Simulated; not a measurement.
# Cs2Lu2Rh2Te6, PBE: a self-consistent calculation at fixed positions

Program: an electronic-structure code (development build), plane waves with its own PAW datasets. The cell is a known structure type with other elements put in, then strained and with its atoms displaced. It was generated, and needn't be a real material.

## Input

Lengths are in Å, energies in eV and positions fractional. Keys for the starting density, mixing and convergence are left out.

```yaml
crystal:
  lattice:
    - [4.200838, -0.008236, -0.02007]
    - [2.116154, -8.178917, -0.050051]
    - [0.053118, -0.055435, -11.404845]
  atoms:
    - { symbol: Cs, position: [0.7523, 0.514972, 0.752782] }
    - { symbol: Cs, position: [0.263075, 0.487837, 0.252174] }
    - { symbol: Lu, position: [0.99753, 0.001489, 0.00776] }
    - { symbol: Lu, position: [0.994723, 0.99306, 0.509599] }
    - { symbol: Rh, position: [0.4438, 0.076816, 0.753075] }
    - { symbol: Rh, position: [0.535908, 0.925992, 0.252121] }
    - { symbol: Te, position: [0.380737, 0.254426, 0.945967] }
    - { symbol: Te, position: [0.604212, 0.767996, 0.435877] }
    - { symbol: Te, position: [0.614936, 0.7576, 0.054512] }
    - { symbol: Te, position: [0.384241, 0.239881, 0.558948] }
    - { symbol: Te, position: [0.068625, 0.880106, 0.751769] }
    - { symbol: Te, position: [0.93811, 0.129467, 0.251093] }
kpoints:
  mp_grid: { grid: [5, 3, 2], shift: [0.0, 0.5, 0.5] }
magnetization:
  spin_polarized: false
scf:
  occupations: { method: fermi_dirac }
  lower_state_search: "off"
hamiltonian:
  pseudopotentials: { kind: paw }
  xc: pbe
basis:
  ecutwfc: 420
```

## Result

- Free energy: -95501.5801 eV per cell, -7958.4650 eV per atom (its zero depends on the PAW datasets)
- Energy extrapolated to zero smearing: -95501.4126 eV per cell
- Valence electrons: 198
- k-points at the start of the run: 15
- Spin: not polarised

Electrons near each atom are the smooth valence density's integral over a sphere (radii in Å: Cs 1.40, Lu 1.40, Rh 1.40, Te 1.40). The spheres may overlap, only waves up to 11 Å⁻¹ are summed, and the values aren't ionic charges.

| Atom | Electrons |
|---|---|
| Cs 1 | 6.70 |
| Cs 2 | 6.70 |
| Lu 3 | 22.85 |
| Lu 4 | 22.90 |
| Rh 5 | 16.23 |
| Rh 6 | 16.27 |
| Te 7 | 14.19 |
| Te 8 | 14.30 |
| Te 9 | 14.21 |
| Te 10 | 14.22 |
| Te 11 | 14.22 |
| Te 12 | 14.18 |

Long-wave Fourier components of the smooth valence density, as its integral over the cell times exp(-iG·r), in electrons:

| h k l | d, Å | Re | Im |
|---|---|---|---|
| 0 0 1 | 11.404 | 0.72 | -0.23 |
| 0 1 0 | 8.175 | 83.8 | -0.03 |
| 0 1 1 | 6.675 | 11.1 | -0.94 |
| 0 1 -1 | 6.614 | -14.9 | -1.10 |
| 0 0 2 | 5.702 | 14.9 | -2.39 |
| 0 1 2 | 4.698 | 10.0 | -3.19 |
| 0 1 -2 | 4.655 | 13.0 | 4.56 |
| 0 2 0 | 4.087 | 17.7 | 3.85 |
| 1 1 0 | 4.072 | 2.81 | -0.66 |
| 1 0 0 | 4.065 | 0.35 | -1.96 |
| 0 2 1 | 3.860 | 0.48 | -0.11 |
| 1 1 1 | 3.849 | -15.4 | -0.74 |
| 1 0 1 | 3.837 | 18.1 | 1.52 |
| 0 2 -1 | 3.836 | -1.54 | -3.06 |

This state isn't known to be the ground state.
